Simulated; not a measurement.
# HgLuYbNi2Ge2, a composed functional: a self-consistent calculation at fixed positions

Program: an electronic-structure code (development build), plane waves with its own PAW datasets. The cell is a stack of two films. It was generated, and needn't be a real material.

## Input

Lengths are in Å, energies in eV and positions fractional. Keys for the starting density, mixing and convergence are left out.

```yaml
crystal:
  lattice:
    - [3.763754, 0.054501, -0.01371]
    - [-0.054501, -3.846612, -0.005961]
    - [-0.035178, 0.015294, 10.07555]
  atoms:
    - { symbol: Hg, position: [0.045048, 0.811862, 0.2448] }
    - { symbol: Lu, position: [0.552176, 0.321702, 0.087527] }
    - { symbol: Yb, position: [0.752568, 0.650852, 0.578516], spin: 1.0 }
    - { symbol: Ni, position: [0.285092, 0.673779, 0.876094], spin: 2.0 }
    - { symbol: Ni, position: [0.766846, 0.169804, 0.869599], spin: 2.0 }
    - { symbol: Ge, position: [0.252225, 0.186235, 0.727987] }
    - { symbol: Ge, position: [0.272757, 0.193423, 0.443252] }
kpoints:
  mp_grid: { grid: [5, 5, 2], shift: [0.5, 0.0, 0.5] }
magnetization:
  spin_polarized: true
scf:
  occupations: { method: fermi_dirac, width: 0.0554 }
hamiltonian:
  pseudopotentials: { kind: paw }
  xc: { exchange: r2scan, correlation: pbe }
basis:
  ecutwfc: 500
```

## Result

- Free energy: -62665.8064 eV per cell, -8952.2581 eV per atom (its zero depends on the PAW datasets)
- Energy extrapolated to zero smearing: -62665.7797 eV per cell
- Valence electrons: 133
- k-points at the start of the run: 25
- Spin: collinear, with every site's spin moment under 0.01 μB

Electrons near each atom are the smooth valence density's integral over a sphere (radii in Å: Hg 1.40, Lu 1.40, Yb 1.40, Ni 1.38, Ge 1.40). The spheres may overlap, only waves up to 11 Å⁻¹ are summed, and the values aren't ionic charges.

| Atom | Electrons |
|---|---|
| Hg 1 | 18.68 |
| Lu 2 | 22.83 |
| Yb 3 | 22.03 |
| Ni 4 | 17.57 |
| Ni 5 | 17.74 |
| Ge 6 | 13.19 |
| Ge 7 | 12.92 |

Long-wave Fourier components of the smooth valence density, as its integral over the cell times exp(-iG·r), in electrons:

| h k l | d, Å | Re | Im |
|---|---|---|---|
| 0 0 1 | 10.075 | 10.8 | 13.0 |
| 0 0 2 | 5.038 | 1.02 | -0.14 |
| 0 1 0 | 3.845 | -5.32 | -8.78 |
| 1 0 0 | 3.763 | -7.22 | -0.75 |
| 0 1 -1 | 3.596 | -5.44 | -12.8 |
| 0 1 1 | 3.589 | 2.33 | -18.5 |
| 1 0 -1 | 3.533 | -11.5 | 5.24 |
| 1 0 1 | 3.517 | -17.7 | -4.61 |
| 0 0 3 | 3.358 | -26.2 | 13.8 |
| 0 1 -2 | 3.061 | -16.8 | -24.6 |
| 0 1 2 | 3.052 | -13.7 | 7.24 |
| 1 0 -2 | 3.025 | -42.2 | 5.11 |
| 1 0 2 | 3.004 | 1.45 | 27.0 |
| 1 -1 0 | 2.729 | 11.4 | -28.9 |

This state isn't known to be the ground state.
